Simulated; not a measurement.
# Lu4Al4Ge4, a composed functional: a self-consistent calculation at fixed positions

Program: an electronic-structure code (development build), plane waves with its own PAW datasets. The cell is disordered. It was generated, and needn't be a real material.

## Input

Lengths are in Å, energies in eV and positions fractional. Keys for the starting density, mixing and convergence are left out.

```yaml
crystal:
  lattice:
    - [6.977973, 0.124789, -1.49366]
    - [0.570017, 5.494073, 1.765189]
    - [-0.241139, -0.203326, 6.467666]
  atoms:
    - { symbol: Lu, position: [0.702303, 0.007561, 0.820034] }
    - { symbol: Lu, position: [0.103367, 0.901147, 0.285169] }
    - { symbol: Lu, position: [0.160947, 0.926803, 0.828456] }
    - { symbol: Lu, position: [0.570977, 0.513319, 0.43662] }
    - { symbol: Al, position: [0.366705, 0.321239, 0.764193] }
    - { symbol: Al, position: [0.8585, 0.776724, 0.561642] }
    - { symbol: Al, position: [0.825884, 0.18401, 0.377114] }
    - { symbol: Al, position: [0.03882, 0.47719, 0.98165] }
    - { symbol: Ge, position: [0.820758, 0.591873, 0.170897] }
    - { symbol: Ge, position: [0.229757, 0.325628, 0.363711] }
    - { symbol: Ge, position: [0.41378, 0.735082, 0.672568] }
    - { symbol: Ge, position: [0.997155, 0.388453, 0.632629] }
kpoints:
  mp_grid: { grid: [3, 3, 3], shift: [0.5, 0.0, 0.0] }
magnetization:
  spin_polarized: false
scf:
  occupations: { method: fermi_dirac, width: 0.0121 }
  lower_state_search: "off"
hamiltonian:
  pseudopotentials: { kind: paw }
  xc: { exchange: pbe, correlation: pbe }
basis:
  ecutwfc: 420
```

## Result

- Free energy: -78255.9831 eV per cell, -6521.3319 eV per atom (its zero depends on the PAW datasets)
- Energy extrapolated to zero smearing: -78255.9804 eV per cell
- Valence electrons: 168
- k-points at the start of the run: 14
- Spin: not polarised

Electrons near each atom are the smooth valence density's integral over a sphere (radii in Å: Lu 1.40, Al 1.40, Ge 1.40). The spheres may overlap, only waves up to 11 Å⁻¹ are summed, and the values aren't ionic charges.

| Atom | Electrons |
|---|---|
| Lu 1 | 22.97 |
| Lu 2 | 23.04 |
| Lu 3 | 23.18 |
| Lu 4 | 23.15 |
| Al 5 | 2.36 |
| Al 6 | 2.63 |
| Al 7 | 2.51 |
| Al 8 | 2.37 |
| Ge 9 | 13.26 |
| Ge 10 | 13.12 |
| Ge 11 | 13.24 |
| Ge 12 | 13.45 |

Long-wave Fourier components of the smooth valence density, as its integral over the cell times exp(-iG·r), in electrons:

| h k l | d, Å | Re | Im |
|---|---|---|---|
| 1 0 0 | 6.865 | 15.0 | -7.53 |
| 0 0 1 | 6.003 | -23.2 | 11.0 |
| 0 1 0 | 5.539 | 9.41 | 21.6 |
| 1 0 -1 | 5.279 | 18.9 | 19.4 |
| 0 1 1 | 4.835 | 34.5 | 39.6 |
| 1 1 0 | 4.598 | 26.8 | -18.5 |
| 1 -1 -1 | 4.173 | 19.7 | 25.1 |
| 1 -1 0 | 4.072 | 17.4 | -14.4 |
| 1 0 1 | 4.014 | 10.0 | -3.36 |
| 1 1 1 | 3.764 | -13.2 | 14.4 |
| 0 1 -1 | 3.583 | 35.2 | -20.3 |
| 1 1 -1 | 3.546 | -7.57 | 16.0 |
| 2 0 0 | 3.432 | -7.96 | -42.1 |
| 2 0 -1 | 3.401 | -23.7 | 8.76 |

This state isn't known to be the ground state.
